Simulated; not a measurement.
# Cd6Pr2P5As, revPBE: a self-consistent calculation at fixed positions

Program: an electronic-structure code (development build), plane waves with its own PAW datasets. The cell is a crystal's, with a point defect. It was generated, and needn't be a real material.

## Input

Lengths are in Å, energies in eV and positions fractional. Keys for the starting density, mixing and convergence are left out.

```yaml
crystal:
  lattice:
    - [4.259626, -0.052886, -0.010456]
    - [-2.175614, 3.770962, -0.009887]
    - [-0.051233, -0.085518, 21.680018]
  atoms:
    - { symbol: Cd, position: [0.400762, 0.710415, 0.133899] }
    - { symbol: Cd, position: [0.68286, 0.350432, 0.621311] }
    - { symbol: Cd, position: [0.309555, 0.660682, 0.37865] }
    - { symbol: Cd, position: [0.729318, 0.277221, 0.859019] }
    - { symbol: Pr, position: [0.030589, 0.033412, 0.996943] }
    - { symbol: Pr, position: [0.964583, 0.056352, 0.503596] }
    - { symbol: P, position: [0.316471, 0.67627, 0.56647] }
    - { symbol: P, position: [0.662718, 0.340334, 0.076624] }
    - { symbol: P, position: [0.333742, 0.651378, 0.919596] }
    - { symbol: P, position: [0.605669, 0.245085, 0.433239] }
    - { symbol: Cd, position: [0.358272, 0.669533, 0.737695] }
    - { symbol: Cd, position: [0.729241, 0.37393, 0.242343] }
    - { symbol: P, position: [0.303399, 0.624248, 0.250327] }
    - { symbol: As, position: [0.608743, 0.386939, 0.733808] }
kpoints:
  mp_grid: { grid: [5, 5, 1], shift: [0.5, 0.0, 0.5] }
magnetization:
  spin_polarized: false
scf:
  occupations: { method: fermi_dirac, width: 0.0744 }
  lower_state_search: "off"
hamiltonian:
  pseudopotentials: { kind: paw }
  xc: revpbe
basis:
  ecutwfc: 420
```

## Result

- Free energy: -72096.8587 eV per cell, -5149.7756 eV per atom (its zero depends on the PAW datasets)
- Energy extrapolated to zero smearing: -72096.5327 eV per cell
- Valence electrons: 186
- k-points at the start of the run: 13
- Spin: not polarised

Electrons near each atom are the smooth valence density's integral over a sphere (radii in Å: Cd 1.40, Pr 1.40, P 1.39, As 1.40). The spheres may overlap, only waves up to 11 Å⁻¹ are summed, and the values aren't ionic charges.

| Atom | Electrons |
|---|---|
| Cd 1 | 18.69 |
| Cd 2 | 18.79 |
| Cd 3 | 18.67 |
| Cd 4 | 18.63 |
| Pr 5 | 10.37 |
| Pr 6 | 10.57 |
| P 7 | 4.58 |
| P 8 | 4.44 |
| P 9 | 4.45 |
| P 10 | 4.60 |
| Cd 11 | 19.24 |
| Cd 12 | 19.01 |
| P 13 | 4.88 |
| As 14 | 14.88 |

Long-wave Fourier components of the smooth valence density, as its integral over the cell times exp(-iG·r), in electrons:

| h k l | d, Å | Re | Im |
|---|---|---|---|
| 0 0 1 | 21.679 | -5.34 | 11.0 |
| 0 0 2 | 10.840 | -25.9 | -7.95 |
| 0 0 3 | 7.226 | -3.25 | -9.35 |
| 0 0 4 | 5.420 | -2.49 | 10.6 |
| 0 0 5 | 4.336 | 2.89 | 6.84 |
| 0 1 0 | 3.744 | -42.3 | -7.30 |
| 1 -1 0 | 3.742 | -43.2 | 6.05 |
| 0 1 -1 | 3.694 | -13.3 | 3.95 |
| 1 -1 -1 | 3.687 | -14.0 | 1.81 |
| 1 -1 1 | 3.687 | 16.3 | 3.90 |
| 0 1 1 | 3.684 | 28.7 | -3.25 |
| 1 0 0 | 3.663 | -38.8 | 13.2 |
| 1 0 -1 | 3.617 | 17.6 | 9.91 |
| 0 0 6 | 3.613 | -25.5 | -16.2 |

This state isn't known to be the ground state.
